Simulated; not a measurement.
# Mo2Cd2Cl8, a composed functional: a self-consistent calculation at fixed positions

Program: an electronic-structure code (development build), plane waves with its own PAW datasets. The cell is a known structure type with other elements put in, at an estimated volume. It was generated, and needn't be a real material.

## Input

Lengths are in Å, energies in eV and positions fractional. Keys for the starting density, mixing and convergence are left out.

```yaml
crystal:
  lattice:
    - [0.0, 6.56277, 0.0]
    - [6.56277, 0.0, 0.0]
    - [3.281385, 3.281385, -7.125366]
  atoms:
    - { symbol: Mo, position: [0.375, 0.125, 0.75] }
    - { symbol: Mo, position: [0.625, 0.875, 0.25] }
    - { symbol: Cd, position: [0.875, 0.625, 0.75] }
    - { symbol: Cd, position: [0.125, 0.375, 0.25] }
    - { symbol: Cl, position: [0.1331, 0.2821, 0.9158] }
    - { symbol: Cl, position: [0.7821, 0.9511, 0.4158] }
    - { symbol: Cl, position: [0.4511, 0.8021, 0.9158] }
    - { symbol: Cl, position: [0.3021, 0.6331, 0.4158] }
    - { symbol: Cl, position: [0.8669, 0.7179, 0.0842] }
    - { symbol: Cl, position: [0.2179, 0.0489, 0.5842] }
    - { symbol: Cl, position: [0.5489, 0.1979, 0.0842] }
    - { symbol: Cl, position: [0.6979, 0.3669, 0.5842] }
kpoints:
  mp_grid: { grid: [3, 3, 3], shift: [0.0, 0.0, 0.0] }
magnetization:
  spin_polarized: false
scf:
  occupations: { method: fermi_dirac }
  lower_state_search: "off"
hamiltonian:
  pseudopotentials: { kind: paw }
  xc: { exchange: { rpw86: 0.83, rpbe: 0.17 }, correlation: pbesol }
basis:
  ecutwfc: 420
```

## Result

- Free energy: -35379.8951 eV per cell, -2948.3246 eV per atom (its zero depends on the PAW datasets)
- Energy extrapolated to zero smearing: -35379.7221 eV per cell
- Valence electrons: 124
- k-points at the start of the run: 6
- Spin: not polarised

Electrons near each atom are the smooth valence density's integral over a sphere (radii in Å: Mo 1.40, Cd 1.40, Cl 1.28). The spheres may overlap, only waves up to 11 Å⁻¹ are summed, and the values aren't ionic charges.

| Atom | Electrons |
|---|---|
| Mo 1 | 12.93 |
| Mo 2 | 12.93 |
| Cd 3 | 18.55 |
| Cd 4 | 18.55 |
| Cl 5 | 6.29 |
| Cl 6 | 6.29 |
| Cl 7 | 6.29 |
| Cl 8 | 6.29 |
| Cl 9 | 6.29 |
| Cl 10 | 6.29 |
| Cl 11 | 6.29 |
| Cl 12 | 6.29 |

Long-wave Fourier components of the smooth valence density, as its integral over the cell times exp(-iG·r), in electrons:

| h k l | d, Å | Re | Im |
|---|---|---|---|
| 0 1 0 | 5.961 | -3.86 | 0.00 |
| 0 1 1 | 5.961 | -3.86 | 0.00 |
| 1 0 0 | 5.961 | 3.86 | 0.00 |
| 1 0 1 | 5.961 | -3.86 | 0.00 |
| 1 1 0 | 3.889 | -50.5 | 0.00 |
| 1 1 2 | 3.889 | 50.5 | 0.00 |
| 1 -1 1 | 3.889 | 50.5 | 0.00 |
| 1 -1 -1 | 3.889 | -50.5 | 0.00 |
| 0 1 2 | 3.848 | 2.28 | 0.00 |
| 0 1 -1 | 3.848 | 2.28 | 0.00 |
| 1 0 2 | 3.848 | -2.28 | 0.00 |
| 1 0 -1 | 3.848 | 2.28 | 0.00 |
| 0 0 2 | 3.563 | -31.0 | 0.00 |
| 0 2 1 | 3.281 | 23.3 | 0.00 |

This state isn't known to be the ground state.
